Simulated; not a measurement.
# Ta2Se4Pb2Co2N4C2, a composed functional: a self-consistent calculation at fixed positions

Program: an electronic-structure code (development build), plane waves with its own PAW datasets. The cell is a stack of two films. It was generated, and needn't be a real material.

## Input

Lengths are in Å, energies in eV and positions fractional. Keys for the starting density, mixing and convergence are left out.

```yaml
crystal:
  lattice:
    - [3.343601, -0.036173, -0.010892]
    - [-0.760023, -9.602018, -0.019653]
    - [-0.030415, 0.021737, 9.394363]
  atoms:
    - { symbol: Ta, position: [0.932395, 0.57288, 0.107133] }
    - { symbol: Ta, position: [0.497476, 0.638291, 0.424299] }
    - { symbol: Se, position: [0.408696, 0.353315, 0.033141] }
    - { symbol: Se, position: [0.896808, 0.448176, 0.398372] }
    - { symbol: Se, position: [0.103858, 0.795798, 0.263241] }
    - { symbol: Se, position: [0.615255, 0.891204, 0.587599] }
    - { symbol: Pb, position: [0.242621, 0.070124, 0.191214] }
    - { symbol: Pb, position: [0.73608, 0.160054, 0.481564] }
    - { symbol: Co, position: [0.156635, 0.249058, 0.752942] }
    - { symbol: Co, position: [0.153591, 0.741428, 0.716698] }
    - { symbol: "N", position: [0.221357, 0.134414, 0.906453] }
    - { symbol: "N", position: [0.680403, 0.631057, 0.827376] }
    - { symbol: "N", position: [0.171834, 0.853417, 0.929262] }
    - { symbol: "N", position: [0.675351, 0.38239, 0.817594] }
    - { symbol: C, position: [0.175676, 0.02121, 0.934861] }
    - { symbol: C, position: [0.673369, 0.497888, 0.822664] }
kpoints:
  mp_grid: { grid: [5, 2, 2], shift: [0.0, 0.0, 0.0] }
magnetization:
  spin_polarized: false
scf:
  occupations: { method: fermi_dirac, width: 0.0133 }
  lower_state_search: "off"
hamiltonian:
  pseudopotentials: { kind: paw }
  xc: { exchange: pbe, correlation: none }
basis:
  ecutwfc: 420
```

## Result

- Free energy: -77029.7848 eV per cell, -4814.3615 eV per atom (its zero depends on the PAW datasets)
- Energy extrapolated to zero smearing: -77029.7808 eV per cell
- Valence electrons: 180
- k-points at the start of the run: 12
- Spin: not polarised

Electrons near each atom are the smooth valence density's integral over a sphere (radii in Å: Ta 1.40, Se 1.40, Pb 1.40, Co 1.39, N 1.02, C 1.06). The spheres may overlap, only waves up to 11 Å⁻¹ are summed, and the values aren't ionic charges.

| Atom | Electrons |
|---|---|
| Ta 1 | 10.79 |
| Ta 2 | 11.13 |
| Se 3 | 15.02 |
| Se 4 | 15.27 |
| Se 5 | 15.20 |
| Se 6 | 15.00 |
| Pb 7 | 12.02 |
| Pb 8 | 12.02 |
| Co 9 | 16.55 |
| Co 10 | 16.32 |
| N 11 | 5.59 |
| N 12 | 5.14 |
| N 13 | 4.51 |
| N 14 | 5.60 |
| C 15 | 4.87 |
| C 16 | 5.55 |

Long-wave Fourier components of the smooth valence density, as its integral over the cell times exp(-iG·r), in electrons:

| h k l | d, Å | Re | Im |
|---|---|---|---|
| 0 1 0 | 9.610 | -8.83 | 5.24 |
| 0 0 1 | 9.394 | -6.50 | 4.69 |
| 0 1 -1 | 6.733 | -13.0 | -20.5 |
| 0 1 1 | 6.702 | -1.71 | -10.3 |
| 0 2 0 | 4.805 | -20.3 | 4.53 |
| 0 0 2 | 4.697 | -9.97 | 4.72 |
| 0 2 -1 | 4.286 | 10.8 | 29.4 |
| 0 2 1 | 4.270 | -2.37 | -24.0 |
| 0 1 -2 | 4.228 | -14.5 | 1.24 |
| 0 1 2 | 4.212 | 3.16 | -35.8 |
| 0 2 -2 | 3.366 | 22.5 | 0.66 |
| 0 2 2 | 3.351 | 33.2 | 8.88 |
| 1 0 0 | 3.336 | 12.8 | -17.7 |
| 1 -1 0 | 3.220 | -3.11 | -23.3 |

This state isn't known to be the ground state.
